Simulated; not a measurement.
# Be4Ca2N4, r2SCAN: a self-consistent calculation at fixed positions

Program: an electronic-structure code (development build), plane waves with its own PAW datasets. The cell is a known structure type with other elements put in, at an estimated volume. It was generated, and needn't be a real material.

## Input

Lengths are in Å, energies in eV and positions fractional. Keys for the starting density, mixing and convergence are left out.

```yaml
crystal:
  lattice:
    - [-2.694738, 2.694738, 3.619906]
    - [2.694738, -2.694738, 3.619906]
    - [2.694738, 2.694738, -3.619906]
  atoms:
    - { symbol: Be, position: [0.872, 0.372, 0.244] }
    - { symbol: Be, position: [0.372, 0.128, 0.5] }
    - { symbol: Be, position: [0.128, 0.628, 0.756] }
    - { symbol: Be, position: [0.628, 0.872, 0.5] }
    - { symbol: Ca, position: [0.25, 0.25, 0.0] }
    - { symbol: Ca, position: [0.75, 0.75, 0.0] }
    - { symbol: "N", position: [0.333, 0.833, 0.166] }
    - { symbol: "N", position: [0.833, 0.667, 0.5] }
    - { symbol: "N", position: [0.667, 0.167, 0.834] }
    - { symbol: "N", position: [0.167, 0.333, 0.5] }
kpoints:
  mp_grid: { grid: [4, 4, 5], shift: [0.0, 0.0, 0.0] }
magnetization:
  spin_polarized: false
scf:
  occupations: { method: fermi_dirac }
  lower_state_search: "off"
hamiltonian:
  pseudopotentials: { kind: paw }
  xc: r2scan
basis:
  ecutwfc: 500
```

## Result

- Free energy: -5568.3022 eV per cell, -556.8302 eV per atom (its zero depends on the PAW datasets)
- Energy extrapolated to zero smearing: -5568.3022 eV per cell
- Valence electrons: 48
- k-points at the start of the run: 27
- Spin: not polarised

Electrons near each atom are the smooth valence density's integral over a sphere (radii in Å: Be 1.31, Ca 1.40, N 1.02). The spheres may overlap, only waves up to 11 Å⁻¹ are summed, and the values aren't ionic charges.

| Atom | Electrons |
|---|---|
| Be 1 | 4.39 |
| Be 2 | 4.39 |
| Be 3 | 4.39 |
| Be 4 | 4.39 |
| Ca 5 | 8.50 |
| Ca 6 | 8.50 |
| N 7 | 5.19 |
| N 8 | 5.19 |
| N 9 | 5.19 |
| N 10 | 5.19 |

Long-wave Fourier components of the smooth valence density, as its integral over the cell times exp(-iG·r), in electrons:

| h k l | d, Å | Re | Im |
|---|---|---|---|
| 0 0 1 | 3.811 | 7.57 | 0.00 |
| 1 -1 0 | 3.811 | 7.57 | 0.00 |
| 1 1 -1 | 3.620 | 6.94 | 0.00 |
| 1 -1 1 | 2.695 | 3.59 | 0.00 |
| 1 -1 -1 | 2.695 | 3.59 | 0.00 |
| 0 2 -1 | 2.625 | -13.9 | 0.00 |
| 1 1 0 | 2.625 | -13.9 | 0.00 |
| 1 1 -2 | 2.625 | -13.9 | 0.00 |
| 2 0 -1 | 2.625 | -13.9 | 0.00 |
| 2 -1 -1 | 2.287 | -7.35 | 0.00 |
| 0 1 1 | 2.287 | 7.35 | 0.00 |
| 0 1 -2 | 2.287 | -7.35 | 0.00 |
| 1 0 1 | 2.287 | -7.35 | 0.00 |
| 1 0 -2 | 2.287 | 7.35 | 0.00 |

This state isn't known to be the ground state.
